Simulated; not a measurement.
# PdSb2, PBE with spin-orbit coupling: a self-consistent calculation at fixed positions

Program: an electronic-structure code (development build), plane waves with its own PAW datasets. The cell is a crystal's, with a point defect. It was generated, and needn't be a real material.

## Input

Lengths are in Å, energies in eV and positions fractional. Keys for the starting density, mixing and convergence are left out.

```yaml
crystal:
  lattice:
    - [2.015925, 3.465616, -0.02969]
    - [-2.036584, 3.477543, -0.045382]
    - [0.021522, -0.059445, 5.719499]
  atoms:
    - { symbol: Pd, position: [0.015224, 0.018634, 0.997219], spin: 1, spin_axis: [0.00376, -0.01039, 0.99994] }
    - { symbol: Sb, position: [0.332665, 0.325134, 0.253828] }
    - { symbol: Sb, position: [0.649389, 0.654031, 0.749971] }
kpoints:
  mp_grid: { grid: [5, 5, 3], shift: [0.5, 0.0, 0.0] }
magnetization:
  noncollinear: true
  spin_orbit: true
scf:
  occupations: { method: fermi_dirac }
hamiltonian:
  pseudopotentials: { kind: paw_fr }
  xc: pbe
basis:
  ecutwfc: 420
```

## Result

- Free energy: -19949.1652 eV per cell, -6649.7217 eV per atom (its zero depends on the PAW datasets)
- Energy extrapolated to zero smearing: -19949.1350 eV per cell
- Valence electrons: 48
- k-points at the start of the run: 75
- Spin: spinor wavefunctions, with every site's spin moment under 0.01 μB

Electrons near each atom are the smooth valence density's integral over a sphere (radii in Å: Pd 1.40, Sb 1.40). The spheres may overlap, only waves up to 11 Å⁻¹ are summed, and the values aren't ionic charges.

| Atom | Electrons |
|---|---|
| Pd 1 | 17.41 |
| Sb 2 | 12.98 |
| Sb 3 | 12.99 |

Long-wave Fourier components of the smooth valence density, as its integral over the cell times exp(-iG·r), in electrons:

| h k l | d, Å | Re | Im |
|---|---|---|---|
| 0 0 1 | 5.718 | 15.5 | 0.28 |
| 0 1 0 | 3.509 | 2.77 | -2.19 |
| 1 0 0 | 3.491 | 2.14 | -1.85 |
| 1 1 0 | 3.471 | 3.98 | -3.80 |
| 0 1 -1 | 3.014 | 26.8 | -0.40 |
| 1 1 -1 | 2.995 | -4.28 | -4.77 |
| 1 0 -1 | 2.985 | 26.3 | -0.32 |
| 1 0 1 | 2.974 | -3.05 | -1.56 |
| 0 1 1 | 2.968 | -3.42 | -1.96 |
| 1 1 1 | 2.940 | 26.7 | -0.55 |
| 0 0 2 | 2.859 | -5.76 | 0.80 |
| 0 1 -2 | 2.235 | 15.0 | -0.71 |
| 1 1 -2 | 2.230 | 14.4 | -1.23 |
| 1 0 -2 | 2.216 | 15.3 | -0.55 |

This state isn't known to be the ground state.
